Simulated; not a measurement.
# MnH6K2O6, a composed functional +U: a self-consistent calculation at fixed positions

Program: an electronic-structure code (development build), plane waves with its own PAW datasets. The cell is a known structure type with other elements put in, at an estimated volume. It was generated, and needn't be a real material.

## Input

Lengths are in Å, energies in eV and positions fractional. Keys for the starting density, mixing and convergence are left out.

```yaml
crystal:
  lattice:
    - [3.17557175, 1.83341257, 4.1470316]
    - [-3.17557175, 1.83341257, 4.1470316]
    - [0.0, -3.66683607, 4.1470316]
  atoms:
    - { symbol: Mn, position: [0.0, 0.0, 0.0] }
    - { symbol: H, position: [0.23731, 0.359005, 0.797866] }
    - { symbol: H, position: [0.797866, 0.23731, 0.359005] }
    - { symbol: H, position: [0.359005, 0.797866, 0.23731] }
    - { symbol: H, position: [0.76269, 0.640995, 0.202134] }
    - { symbol: H, position: [0.202134, 0.76269, 0.640995] }
    - { symbol: H, position: [0.640995, 0.202134, 0.76269] }
    - { symbol: K, position: [0.28715, 0.28715, 0.28715] }
    - { symbol: K, position: [0.71285, 0.71285, 0.71285] }
    - { symbol: O, position: [0.296, 0.1778, 0.7986] }
    - { symbol: O, position: [0.7986, 0.296, 0.1778] }
    - { symbol: O, position: [0.1778, 0.7986, 0.296] }
    - { symbol: O, position: [0.704, 0.8222, 0.2014] }
    - { symbol: O, position: [0.2014, 0.704, 0.8222] }
    - { symbol: O, position: [0.8222, 0.2014, 0.704] }
kpoints:
  mp_grid: { grid: [4, 4, 4], shift: [0.0, 0.0, 0.0] }
magnetization:
  spin_polarized: true
scf:
  occupations: { method: fermi_dirac }
hamiltonian:
  pseudopotentials: { kind: paw }
  xc:
    exchange: { pbe: { weight: 1.0, kappa: 0.522, mu: 0.2257 } }
    correlation: { pbe: 1.0 }
  hubbard:
    projectors: all-electron-ortho-atomic
    sites: [{ species: Mn, l: d, u_eff: 3.33 }]
basis:
  ecutwfc: 420
```

## Result

- Free energy: -10461.1188 eV per cell, -697.4079 eV per atom (its zero depends on the PAW datasets)
- Energy extrapolated to zero smearing: -10461.1187 eV per cell
- Valence electrons: 75
- k-points at the start of the run: 14
- Spin: collinear
- Total spin moment of the cell: about 3.0 μB

Electrons near each atom are the smooth valence density's integral over a sphere (radii in Å: Mn 1.40, H 0.66, K 1.40, O 0.95). The spheres may overlap, only waves up to 11 Å⁻¹ are summed, and the values aren't ionic charges. The spin moments are the program's own, from other spheres that don't overlap.

| Atom | Electrons | Spin moment, μB |
|---|---|---|
| Mn 1 | 14.88 | 2.88 |
| H 2 | 1.13 | 0.00 |
| H 3 | 1.13 | 0.00 |
| H 4 | 1.13 | 0.00 |
| H 5 | 1.13 | 0.00 |
| H 6 | 1.13 | 0.00 |
| H 7 | 1.13 | 0.00 |
| K 8 | 7.88 | 0.00 |
| K 9 | 7.88 | 0.00 |
| O 10 | 5.84 | -0.02 |
| O 11 | 5.84 | -0.02 |
| O 12 | 5.84 | -0.02 |
| O 13 | 5.84 | -0.02 |
| O 14 | 5.84 | -0.02 |
| O 15 | 5.84 | -0.02 |

Eigenvalues of the Hubbard occupation matrices (spin up; spin down):

- Mn 1 3d: 0.56 0.56 1.00 1.00 1.00; 0.08 0.08 0.11 0.30 0.30

Long-wave Fourier components of the smooth valence density, as its integral over the cell times exp(-iG·r), in electrons:

| h k l | d, Å | Re | Im |
|---|---|---|---|
| 0 1 0 | 5.031 | 14.0 | 0.00 |
| 1 0 0 | 5.031 | 14.0 | 0.00 |
| 0 0 1 | 5.031 | 14.0 | 0.00 |
| 1 1 1 | 4.147 | 12.5 | 0.00 |
| 0 1 1 | 4.120 | 10.0 | 0.00 |
| 1 1 0 | 4.120 | 10.0 | 0.00 |
| 1 0 1 | 4.120 | 10.0 | 0.00 |
| 0 1 -1 | 3.176 | 10.6 | 0.00 |
| 1 0 -1 | 3.176 | 10.6 | 0.00 |
| 1 -1 0 | 3.176 | 10.6 | 0.00 |
| 1 2 1 | 2.707 | 6.41 | 0.00 |
| 1 1 2 | 2.707 | 6.41 | 0.00 |
| 2 1 1 | 2.707 | 6.41 | 0.00 |
| 1 1 -1 | 2.685 | 7.91 | 0.00 |

This state isn't known to be the ground state.
